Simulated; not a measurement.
# Ca2O3Cu, a composed functional: a self-consistent calculation at fixed positions

Program: an electronic-structure code (development build), plane waves with its own PAW datasets. The cell matches entry 1525978 of the Crystallography Open Database, at 1.023 times its volume per atom.

## Input

Lengths are in Å, energies in eV and positions fractional. Keys for the starting density, mixing and convergence are left out.

```yaml
crystal:
  lattice:
    - [-6.16166196, 1.89585723, 1.63840758]
    - [6.16166196, -1.89585723, 1.63840758]
    - [6.16166196, 1.89585723, -1.63840758]
  atoms:
    - { symbol: Ca, position: [0.5, 0.161, 0.661] }
    - { symbol: Ca, position: [0.5, 0.839, 0.339] }
    - { symbol: O, position: [0.0, 0.0, 0.0] }
    - { symbol: Cu, position: [0.5, 0.0, 0.5] }
    - { symbol: O, position: [0.5, 0.339, 0.839] }
    - { symbol: O, position: [0.5, 0.661, 0.161] }
kpoints:
  mp_grid: { grid: [7, 6, 5], shift: [0.5, 0.5, 0.0] }
magnetization:
  spin_polarized: false
scf:
  occupations: { method: fermi_dirac }
  lower_state_search: "off"
hamiltonian:
  pseudopotentials: { kind: paw }
  xc: { exchange: rpw86, correlation: pbe }
basis:
  ecutwfc: 420
```

## Result

- Free energy: -12041.9647 eV per cell, -2006.9941 eV per atom (its zero depends on the PAW datasets)
- Energy extrapolated to zero smearing: -12041.8848 eV per cell
- Valence electrons: 57
- k-points at the start of the run: 105
- Spin: not polarised

Electrons near each atom are the smooth valence density's integral over a sphere (radii in Å: Ca 1.40, O 0.95, Cu 1.40). The spheres may overlap, only waves up to 11 Å⁻¹ are summed, and the values aren't ionic charges.

| Atom | Electrons |
|---|---|
| Ca 1 | 9.13 |
| Ca 2 | 9.13 |
| O 3 | 5.55 |
| Cu 4 | 19.69 |
| O 5 | 5.58 |
| O 6 | 5.58 |

Long-wave Fourier components of the smooth valence density, as its integral over the cell times exp(-iG·r), in electrons:

| h k l | d, Å | Re | Im |
|---|---|---|---|
| 1 -1 -1 | 6.162 | 10.9 | 0.00 |
| 0 0 1 | 3.624 | -12.1 | 0.00 |
| 1 -1 0 | 3.624 | -12.1 | 0.00 |
| 0 1 0 | 3.167 | 20.8 | 0.00 |
| 1 0 -1 | 3.167 | 20.8 | 0.00 |
| 2 -2 -2 | 3.081 | 6.34 | 0.00 |
| 1 -1 -2 | 2.786 | -7.85 | 0.00 |
| 2 -2 -1 | 2.786 | -7.85 | 0.00 |
| 1 -2 -1 | 2.562 | 15.6 | 0.00 |
| 2 -1 -2 | 2.562 | 15.6 | 0.00 |
| 0 1 -1 | 2.479 | -26.8 | 0.00 |
| 1 0 0 | 2.479 | -26.8 | 0.00 |
| 0 1 1 | 2.300 | -2.16 | 0.00 |
| 1 0 -2 | 2.300 | -2.16 | 0.00 |

This state isn't known to be the ground state.
